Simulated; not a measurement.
# IrMn3N, PBE: a self-consistent calculation at fixed positions

Program: an electronic-structure code (development build), plane waves with its own PAW datasets. The cell is disordered. It was generated, and needn't be a real material.

## Input

Lengths are in Å, energies in eV and positions fractional. Keys for the starting density, mixing and convergence are left out.

```yaml
crystal:
  lattice:
    - [4.016935, -0.20274, -0.300502]
    - [0.085263, 3.289705, 3.035985]
    - [-0.349636, -1.386853, 3.594719]
  atoms:
    - { symbol: Ir, position: [0.997612, 0.979021, 0.75631] }
    - { symbol: Mn, position: [0.460388, 0.194257, 0.376698] }
    - { symbol: Mn, position: [0.540411, 0.774276, 0.140243] }
    - { symbol: Mn, position: [0.258123, 0.510137, 0.711163] }
    - { symbol: "N", position: [0.811074, 0.429341, 0.012757] }
kpoints:
  mp_grid: { grid: [5, 4, 5], shift: [0.0, 0.0, 0.5] }
magnetization:
  spin_polarized: false
scf:
  occupations: { method: fermi_dirac }
  lower_state_search: "off"
hamiltonian:
  pseudopotentials: { kind: paw }
  xc: pbe
basis:
  ecutwfc: 420
```

## Result

- Free energy: -24011.3900 eV per cell, -4802.2780 eV per atom (its zero depends on the PAW datasets)
- Energy extrapolated to zero smearing: -24011.2587 eV per cell
- Valence electrons: 67
- k-points at the start of the run: 51
- Spin: not polarised

Electrons near each atom are the smooth valence density's integral over a sphere (radii in Å: Ir 1.40, Mn 1.40, N 1.02). The spheres may overlap, only waves up to 11 Å⁻¹ are summed, and the values aren't ionic charges.

| Atom | Electrons |
|---|---|
| Ir 1 | 16.06 |
| Mn 2 | 14.93 |
| Mn 3 | 14.85 |
| Mn 4 | 14.78 |
| N 5 | 4.56 |

Long-wave Fourier components of the smooth valence density, as its integral over the cell times exp(-iG·r), in electrons:

| h k l | d, Å | Re | Im |
|---|---|---|---|
| 0 1 0 | 4.168 | 2.82 | 1.29 |
| 1 0 0 | 3.992 | -10.0 | -8.16 |
| 0 0 1 | 3.574 | 0.50 | 5.43 |
| 0 1 1 | 3.379 | -2.88 | 9.26 |
| 1 -1 0 | 2.910 | 7.04 | 6.92 |
| 1 1 0 | 2.857 | 1.13 | 7.22 |
| 1 0 -1 | 2.845 | -7.58 | -14.4 |
| 1 -1 -1 | 2.768 | 7.36 | -0.30 |
| 1 0 1 | 2.511 | 11.4 | 28.4 |
| 1 1 1 | 2.425 | -9.53 | -0.43 |
| 0 1 -1 | 2.330 | -0.55 | 14.1 |
| 0 2 1 | 2.172 | -3.11 | 31.5 |
| 0 2 0 | 2.084 | 1.56 | -0.33 |
| 1 1 -1 | 2.078 | 10.8 | -25.2 |

This state isn't known to be the ground state.
